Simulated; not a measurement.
# Sn3Rh3Tm3, PBE: a self-consistent calculation at fixed positions

Program: an electronic-structure code (development build), plane waves with its own PAW datasets. The cell is disordered. It was generated, and needn't be a real material.

## Input

Lengths are in Å, energies in eV and positions fractional. Keys for the starting density, mixing and convergence are left out.

```yaml
crystal:
  lattice:
    - [6.529255, 0.392641, 1.059264]
    - [0.105162, 5.293165, 0.465804]
    - [0.728148, 1.099027, 5.801638]
  atoms:
    - { symbol: Sn, position: [0.250545, 0.288851, 0.497793] }
    - { symbol: Sn, position: [0.432555, 0.76184, 0.210928] }
    - { symbol: Sn, position: [0.617108, 0.456332, 0.504445] }
    - { symbol: Rh, position: [0.262071, 0.680124, 0.674682] }
    - { symbol: Rh, position: [0.207043, 0.015888, 0.938181] }
    - { symbol: Tm, position: [0.859979, 0.950942, 0.761768] }
    - { symbol: Tm, position: [0.007762, 0.433118, 0.151777] }
    - { symbol: Tm, position: [0.513734, 0.312594, 0.018463] }
    - { symbol: Rh, position: [0.584023, 0.985589, 0.461988] }
kpoints:
  mp_grid: { grid: [3, 4, 3], shift: [0.5, 0.5, 0.5] }
magnetization:
  spin_polarized: false
scf:
  occupations: { method: fermi_dirac }
  lower_state_search: "off"
hamiltonian:
  pseudopotentials: { kind: paw }
  xc: pbe
basis:
  ecutwfc: 420
```

## Result

- Free energy: -76014.8994 eV per cell, -8446.0999 eV per atom (its zero depends on the PAW datasets)
- Energy extrapolated to zero smearing: -76014.3346 eV per cell
- Valence electrons: 162
- k-points at the start of the run: 18
- Spin: not polarised

Electrons near each atom are the smooth valence density's integral over a sphere (radii in Å: Sn 1.40, Rh 1.40, Tm 1.40). The spheres may overlap, only waves up to 11 Å⁻¹ are summed, and the values aren't ionic charges.

| Atom | Electrons |
|---|---|
| Sn 1 | 12.70 |
| Sn 2 | 12.73 |
| Sn 3 | 12.73 |
| Rh 4 | 16.52 |
| Rh 5 | 16.34 |
| Tm 6 | 20.96 |
| Tm 7 | 21.00 |
| Tm 8 | 21.17 |
| Rh 9 | 16.44 |

Long-wave Fourier components of the smooth valence density, as its integral over the cell times exp(-iG·r), in electrons:

| h k l | d, Å | Re | Im |
|---|---|---|---|
| 1 0 0 | 6.346 | -17.1 | -14.6 |
| 0 0 1 | 5.507 | 5.23 | 5.36 |
| 0 1 0 | 5.114 | 3.05 | -10.2 |
| 1 0 1 | 4.871 | 13.8 | 3.25 |
| 0 1 1 | 4.346 | -14.7 | 14.6 |
| 1 1 1 | 4.044 | -18.6 | 24.9 |
| 1 1 0 | 4.013 | 3.55 | 12.3 |
| 1 -1 0 | 3.952 | -2.35 | 5.22 |
| 1 0 -1 | 3.689 | 13.4 | -17.6 |
| 0 1 -1 | 3.343 | 11.3 | -37.9 |
| 1 -1 -1 | 3.255 | -2.66 | -46.5 |
| 2 0 0 | 3.173 | 12.0 | -4.38 |
| 1 -1 1 | 3.168 | 4.35 | 1.86 |
| 2 0 1 | 3.147 | 12.2 | -27.2 |

This state isn't known to be the ground state.
